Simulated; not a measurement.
# Ge4Ca2Sc4, a composed functional: a self-consistent calculation at fixed positions

Program: an electronic-structure code (development build), plane waves with its own PAW datasets. The cell is a known structure type with other elements put in, at an estimated volume. It was generated, and needn't be a real material.

## Input

Lengths are in Å, energies in eV and positions fractional. Keys for the starting density, mixing and convergence are left out.

```yaml
crystal:
  lattice:
    - [4.462718, 0.0, 0.0]
    - [0.0, 4.462718, 0.0]
    - [0.0, 0.0, 11.012479]
  atoms:
    - { symbol: Ge, position: [0.25, 0.25, 0.368] }
    - { symbol: Ge, position: [0.75, 0.75, 0.632] }
    - { symbol: Ca, position: [0.25, 0.25, 0.749] }
    - { symbol: Ca, position: [0.75, 0.75, 0.251] }
    - { symbol: Sc, position: [0.25, 0.25, 0.108] }
    - { symbol: Sc, position: [0.75, 0.75, 0.892] }
    - { symbol: Ge, position: [0.75, 0.25, 0.0] }
    - { symbol: Ge, position: [0.25, 0.75, 0.0] }
    - { symbol: Sc, position: [0.75, 0.25, 0.5] }
    - { symbol: Sc, position: [0.25, 0.75, 0.5] }
kpoints:
  mp_grid: { grid: [3, 3, 1], shift: [0, 0, 0] }
magnetization:
  spin_polarized: false
scf:
  occupations: { method: cold, width: 0.2629 }
hamiltonian:
  pseudopotentials: { kind: paw }
  xc:
    exchange: hjs_pbesol
    correlation: pbesol
    exx: { coeff: 0.156, omega: 0.299 }
basis:
  ecutwfc: 420
```

## Result

The hybrid ran on the mesh above. Its free energy and density were then corrected to a 4×4×2 mesh, by adding the change that a PBEsol run showed between the two meshes.

- Free energy: -29110.9950 eV per cell, -2911.0995 eV per atom (its zero depends on the PAW datasets)
- Valence electrons: 120
- k-points at the start of the run: 3
- Spin: not polarised

Electrons near each atom are the smooth valence density's integral over a sphere (radii in Å: Ge 1.40, Ca 1.40, Sc 1.40). The spheres may overlap, only waves up to 11 Å⁻¹ are summed, and the values aren't ionic charges.

| Atom | Electrons |
|---|---|
| Ge 1 | 13.18 |
| Ge 2 | 13.18 |
| Ca 3 | 8.32 |
| Ca 4 | 8.32 |
| Sc 5 | 9.83 |
| Sc 6 | 9.83 |
| Ge 7 | 13.25 |
| Ge 8 | 13.25 |
| Sc 9 | 9.69 |
| Sc 10 | 9.69 |

Long-wave Fourier components of the smooth valence density, as its integral over the cell times exp(-iG·r), in electrons:

| h k l | d, Å | Re | Im |
|---|---|---|---|
| 0 0 1 | 11.012 | 3.99 | 0.00 |
| 0 0 2 | 5.506 | 28.6 | 0.00 |
| 0 1 1 | 4.136 | -12.8 | 0.00 |
| 0 1 -1 | 4.136 | 12.8 | 0.00 |
| 1 0 1 | 4.136 | -12.8 | 0.00 |
| 1 0 -1 | 4.136 | 12.8 | 0.00 |
| 0 0 3 | 3.671 | 18.0 | 0.00 |
| 0 1 2 | 3.467 | 7.03 | 0.00 |
| 0 1 -2 | 3.467 | -7.03 | 0.00 |
| 1 0 2 | 3.467 | 7.03 | 0.00 |
| 1 0 -2 | 3.467 | -7.03 | 0.00 |
| 1 1 0 | 3.156 | -11.6 | 0.00 |
| 1 -1 0 | 3.156 | 11.6 | 0.00 |
| 1 1 1 | 3.034 | 10.3 | 0.00 |

This state isn't known to be the ground state.
